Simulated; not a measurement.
# CoHfF6, LDA with spin-orbit coupling: a self-consistent calculation at fixed positions

Program: an electronic-structure code (development build), plane waves with its own PAW datasets. The cell is a known structure type with other elements put in, at an estimated volume. It was generated, and needn't be a real material.

## Input

Lengths are in Å, energies in eV and positions fractional. Keys for the starting density, mixing and convergence are left out.

```yaml
crystal:
  lattice:
    - [5.44573, 0.0, 0.0]
    - [-2.722865, 1.572049, 4.643387]
    - [2.722865, -4.716146, 0.0]
  atoms:
    - { symbol: Co, position: [0.0, 0.0, 0.0], spin: 3, spin_axis: [0.5, -0.86603, 0.0] }
    - { symbol: Hf, position: [0.5, 0.5, 0.5] }
    - { symbol: F, position: [0.168, 0.252, 0.751] }
    - { symbol: F, position: [0.751, 0.252, 0.333] }
    - { symbol: F, position: [0.333, 0.252, 0.168] }
    - { symbol: F, position: [0.832, 0.748, 0.249] }
    - { symbol: F, position: [0.249, 0.748, 0.667] }
    - { symbol: F, position: [0.667, 0.748, 0.832] }
kpoints:
  mp_grid: { grid: [4, 4, 4], shift: [0.0, 0.5, 0.0] }
magnetization:
  noncollinear: true
  spin_orbit: true
scf:
  occupations: { method: fermi_dirac, width: 0.0299 }
hamiltonian:
  pseudopotentials: { kind: paw_fr }
  xc: lda
basis:
  ecutwfc: 420
```

## Result

- Free energy: -25326.5884 eV per cell, -3165.8235 eV per atom (its zero depends on the PAW datasets)
- Energy extrapolated to zero smearing: -25326.5678 eV per cell
- Valence electrons: 85
- k-points at the start of the run: 32
- Spin: spinor wavefunctions
- Total spin moment of the cell: about (1.5, -2.6, 0.0) μB

Electrons near each atom are the smooth valence density's integral over a sphere (radii in Å: Co 1.39, Hf 1.40, F 0.96). The spheres may overlap, only waves up to 11 Å⁻¹ are summed, and the values aren't ionic charges. The spin moments are the program's own, under a smooth weight round each atom that overlaps its neighbours', so an atom can show some of a neighbour's spin and they needn't add up to the total.

| Atom | Electrons | Spin moment (x, y, z), μB |
|---|---|---|
| Co 1 | 16.59 | 1.29, -2.24, 0.01 |
| Hf 2 | 24.52 | 0.01, -0.02, 0.00 |
| F 3 | 6.73 | 0.07, -0.11, 0.00 |
| F 4 | 6.73 | 0.07, -0.11, 0.00 |
| F 5 | 6.73 | 0.07, -0.11, 0.00 |
| F 6 | 6.73 | 0.07, -0.11, 0.00 |
| F 7 | 6.73 | 0.07, -0.11, 0.00 |
| F 8 | 6.73 | 0.07, -0.11, 0.00 |

Long-wave Fourier components of the smooth valence density, as the integral over the cell of the density times exp(-iG·r), in electrons:

| h k l | d, Å | Re | Im |
|---|---|---|---|
| 0 1 0 | 4.643 | -7.15 | 0.00 |
| 0 0 1 | 4.467 | -6.53 | 0.00 |
| 1 0 0 | 4.467 | -6.53 | 0.00 |
| 1 -1 1 | 4.467 | -6.53 | 0.00 |
| 0 1 -1 | 3.905 | 42.5 | 0.00 |
| 1 0 1 | 3.905 | 42.5 | 0.00 |
| 1 -1 0 | 3.905 | 42.5 | 0.00 |
| 0 1 1 | 2.801 | 20.8 | 0.00 |
| 1 1 0 | 2.801 | 20.8 | 0.00 |
| 1 -2 1 | 2.801 | 20.8 | 0.00 |
| 1 0 -1 | 2.723 | 15.4 | 0.00 |
| 1 -1 2 | 2.723 | 15.4 | 0.00 |
| 2 -1 1 | 2.723 | 15.4 | 0.00 |
| 0 2 -1 | 2.399 | -3.88 | 0.00 |

This state isn't known to be the ground state.
